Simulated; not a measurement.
# KCo2Te2, PBE with spin-orbit coupling: a self-consistent calculation at fixed positions

Program: an electronic-structure code (development build), plane waves with its own PAW datasets. The cell is a known structure type with other elements put in, at an estimated volume. It was generated, and needn't be a real material.

## Input

Lengths are in Å, energies in eV and positions fractional. Keys for the starting density, mixing and convergence are left out.

```yaml
crystal:
  lattice:
    - [0.0, 4.078003, 0.0]
    - [4.078003, 0.0, 0.0]
    - [2.039002, 2.039002, -6.996255]
  atoms:
    - { symbol: K, position: [0.0, 0.0, 0.0] }
    - { symbol: Co, position: [0.75, 0.25, 0.5] }
    - { symbol: Co, position: [0.25, 0.75, 0.5] }
    - { symbol: Te, position: [0.35429, 0.35429, 0.29142] }
    - { symbol: Te, position: [0.64571, 0.64571, 0.70858] }
kpoints:
  mp_grid: { grid: [5, 5, 3], shift: [0.5, 0.5, 0.0] }
magnetization:
  noncollinear: true
  spin_orbit: true
scf:
  occupations: { method: gaussian, width: 0.0481 }
hamiltonian:
  pseudopotentials: { kind: paw_fr }
  xc: pbe
basis:
  ecutwfc: 420
```

## Result

- Free energy: -25757.1449 eV per cell, -5151.4290 eV per atom (its zero depends on the PAW datasets)
- Energy extrapolated to zero smearing: -25757.1398 eV per cell
- Valence electrons: 75
- k-points at the start of the run: 24
- Spin: spinor wavefunctions, with every site's spin moment under 0.01 μB

Electrons near each atom are the smooth valence density's integral over a sphere (radii in Å: K 1.40, Co 1.39, Te 1.40). The spheres may overlap, only waves up to 11 Å⁻¹ are summed, and the values aren't ionic charges.

| Atom | Electrons |
|---|---|
| K 1 | 7.83 |
| Co 2 | 16.73 |
| Co 3 | 16.73 |
| Te 4 | 14.32 |
| Te 5 | 14.32 |

Long-wave Fourier components of the smooth valence density, as its integral over the cell times exp(-iG·r), in electrons:

| h k l | d, Å | Re | Im |
|---|---|---|---|
| 0 0 1 | 6.996 | -31.5 | 0.00 |
| 0 1 0 | 3.915 | -7.79 | 0.00 |
| 0 1 1 | 3.915 | -7.79 | 0.00 |
| 1 0 0 | 3.915 | -7.79 | 0.00 |
| 1 0 1 | 3.915 | -7.79 | 0.00 |
| 0 0 2 | 3.498 | 14.3 | 0.00 |
| 0 1 -1 | 3.070 | 22.7 | 0.00 |
| 1 0 -1 | 3.070 | 22.7 | 0.00 |
| 0 1 2 | 3.070 | 22.7 | 0.00 |
| 1 0 2 | 3.070 | 22.7 | 0.00 |
| 1 1 1 | 2.884 | -1.70 | 0.00 |
| 1 -1 0 | 2.884 | -1.70 | 0.00 |
| 1 1 0 | 2.666 | 23.8 | 0.00 |
| 1 1 2 | 2.666 | 23.8 | 0.00 |

A later search on this cell and these settings reached a state 26 meV per atom lower, so the state above isn't the ground state.
